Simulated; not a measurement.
# PC3H5, PBE: a self-consistent calculation at fixed positions

Program: an electronic-structure code (development build), plane waves with its own PAW datasets. The system is an isolated atom, molecule or cluster in a periodic box.

## Input

Lengths are in Å, energies in eV and positions fractional. Keys for the starting density, mixing and convergence are left out.

```yaml
crystal:
  lattice:
    - [15.786334, 0.0, 0.0]
    - [0.0, 13.996391, 0.0]
    - [0.0, 0.0, 15.721225]
  atoms:
    - { symbol: P, position: [0.382332838, 0.461520554, 0.448728364] }
    - { symbol: C, position: [0.448486787, 0.501030825, 0.52021122] }
    - { symbol: C, position: [0.493893692, 0.517474712, 0.576132308] }
    - { symbol: C, position: [0.595487291, 0.492470449, 0.566706729] }
    - { symbol: H, position: [0.374189547, 0.508850438, 0.375739241] }
    - { symbol: H, position: [0.477241542, 0.577956825, 0.624260759] }
    - { symbol: H, position: [0.595371003, 0.422043175, 0.555443155] }
    - { symbol: H, position: [0.625810453, 0.517560109, 0.621134134] }
    - { symbol: H, position: [0.625801123, 0.532994412, 0.514981753] }
kpoints:
  mp_grid: { grid: [1, 1, 1], shift: [0.0, 0.0, 0.0] }
magnetization:
  spin_polarized: false
scf:
  occupations: { method: fermi_dirac }
  lower_state_search: "off"
hamiltonian:
  pseudopotentials: { kind: paw }
  xc: pbe
basis:
  ecutwfc: 420
```

## Result

- Free energy: -1584.3050 eV per cell, -176.0339 eV per atom (its zero depends on the PAW datasets)
- Energy extrapolated to zero smearing: -1584.3050 eV per cell
- Valence electrons: 22
- k-points at the start of the run: 1
- Spin: not polarised

Electrons near each atom are the smooth valence density's integral over a sphere (radii in Å: P 1.39, C 1.06, H 0.66). The spheres may overlap, only waves up to 11 Å⁻¹ are summed, and the values aren't ionic charges.

| Atom | Electrons |
|---|---|
| P 1 | 5.23 |
| C 2 | 4.74 |
| C 3 | 4.80 |
| C 4 | 4.61 |
| H 5 | 0.80 |
| H 6 | 0.76 |
| H 7 | 0.99 |
| H 8 | 0.94 |
| H 9 | 0.86 |

Long-wave Fourier components of the smooth valence density, as its integral over the cell times exp(-iG·r), in electrons:

| h k l | d, Å | Re | Im |
|---|---|---|---|
| 1 0 0 | 15.786 | -18.3 | -1.42 |
| 0 0 1 | 15.721 | -19.6 | 3.44 |
| 0 1 0 | 13.996 | -20.9 | -0.61 |
| 1 0 1 | 11.139 | 13.5 | -2.06 |
| 1 0 -1 | 11.139 | 19.0 | 4.72 |
| 1 1 0 | 10.473 | 16.9 | 1.51 |
| 1 -1 0 | 10.473 | 17.9 | 0.99 |
| 0 1 1 | 10.454 | 17.9 | -2.64 |
| 0 1 -1 | 10.454 | 19.3 | 4.01 |
| 1 1 1 | 8.716 | -11.8 | 2.06 |
| 1 1 -1 | 8.716 | -18.2 | -5.11 |
| 1 -1 1 | 8.716 | -14.0 | 2.12 |
| 1 -1 -1 | 8.716 | -18.0 | -3.77 |
| 2 0 0 | 7.893 | 9.54 | 1.90 |

This state isn't known to be the ground state.
